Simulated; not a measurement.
# Sn4Yb2Li2, r2SCAN: a self-consistent calculation at fixed positions

Program: an electronic-structure code (development build), plane waves with its own PAW datasets. The cell is a known structure type with other elements put in, at an estimated volume. It was generated, and needn't be a real material.

## Input

Lengths are in Å, energies in eV and positions fractional. Keys for the starting density, mixing and convergence are left out.

```yaml
crystal:
  lattice:
    - [4.34055885, 0.0, 0.0]
    - [2.17027892, -8.8217334, 0.0]
    - [0.0, 0.0, -4.41770207]
  atoms:
    - { symbol: Sn, position: [0.459, 0.082, 0.75] }
    - { symbol: Sn, position: [0.541, 0.918, 0.25] }
    - { symbol: Yb, position: [0.099, 0.802, 0.75] }
    - { symbol: Yb, position: [0.901, 0.198, 0.25] }
    - { symbol: Sn, position: [0.754, 0.492, 0.75] }
    - { symbol: Sn, position: [0.246, 0.508, 0.25] }
    - { symbol: Li, position: [0.316, 0.368, 0.75] }
    - { symbol: Li, position: [0.684, 0.632, 0.25] }
kpoints:
  mp_grid: { grid: [4, 2, 4], shift: [0.0, 0.0, 0.5] }
magnetization:
  spin_polarized: false
scf:
  occupations: { method: fermi_dirac }
hamiltonian:
  pseudopotentials: { kind: paw }
  xc: r2scan
basis:
  ecutwfc: 500
```

## Result

- Free energy: -52179.3703 eV per cell, -6522.4213 eV per atom (its zero depends on the PAW datasets)
- Energy extrapolated to zero smearing: -52179.2684 eV per cell
- Valence electrons: 110
- k-points at the start of the run: 12
- Spin: not polarised

Electrons near each atom are the smooth valence density's integral over a sphere (radii in Å: Sn 1.40, Yb 1.40, Li 1.40). The spheres may overlap, only waves up to 11 Å⁻¹ are summed, and the values aren't ionic charges.

| Atom | Electrons |
|---|---|
| Sn 1 | 12.54 |
| Sn 2 | 12.54 |
| Yb 3 | 22.00 |
| Yb 4 | 22.00 |
| Sn 5 | 12.43 |
| Sn 6 | 12.43 |
| Li 7 | 3.40 |
| Li 8 | 3.40 |

Long-wave Fourier components of the smooth valence density, as its integral over the cell times exp(-iG·r), in electrons:

| h k l | d, Å | Re | Im |
|---|---|---|---|
| 0 1 0 | 8.822 | 7.48 | 0.00 |
| 0 2 0 | 4.411 | 0.34 | 0.00 |
| 1 0 0 | 4.215 | 10.0 | 0.00 |
| 1 1 0 | 4.215 | 10.0 | 0.00 |
| 0 1 1 | 3.950 | -21.4 | 0.00 |
| 0 1 -1 | 3.950 | 21.4 | 0.00 |
| 1 2 0 | 3.492 | -21.0 | 0.00 |
| 1 -1 0 | 3.492 | -21.0 | 0.00 |
| 0 2 1 | 3.121 | -11.4 | 0.00 |
| 0 2 -1 | 3.121 | 11.4 | 0.00 |
| 1 0 1 | 3.050 | 10.4 | 0.00 |
| 1 0 -1 | 3.050 | -10.4 | 0.00 |
| 1 1 1 | 3.050 | -10.4 | 0.00 |
| 1 1 -1 | 3.050 | 10.4 | 0.00 |

This state isn't known to be the ground state.
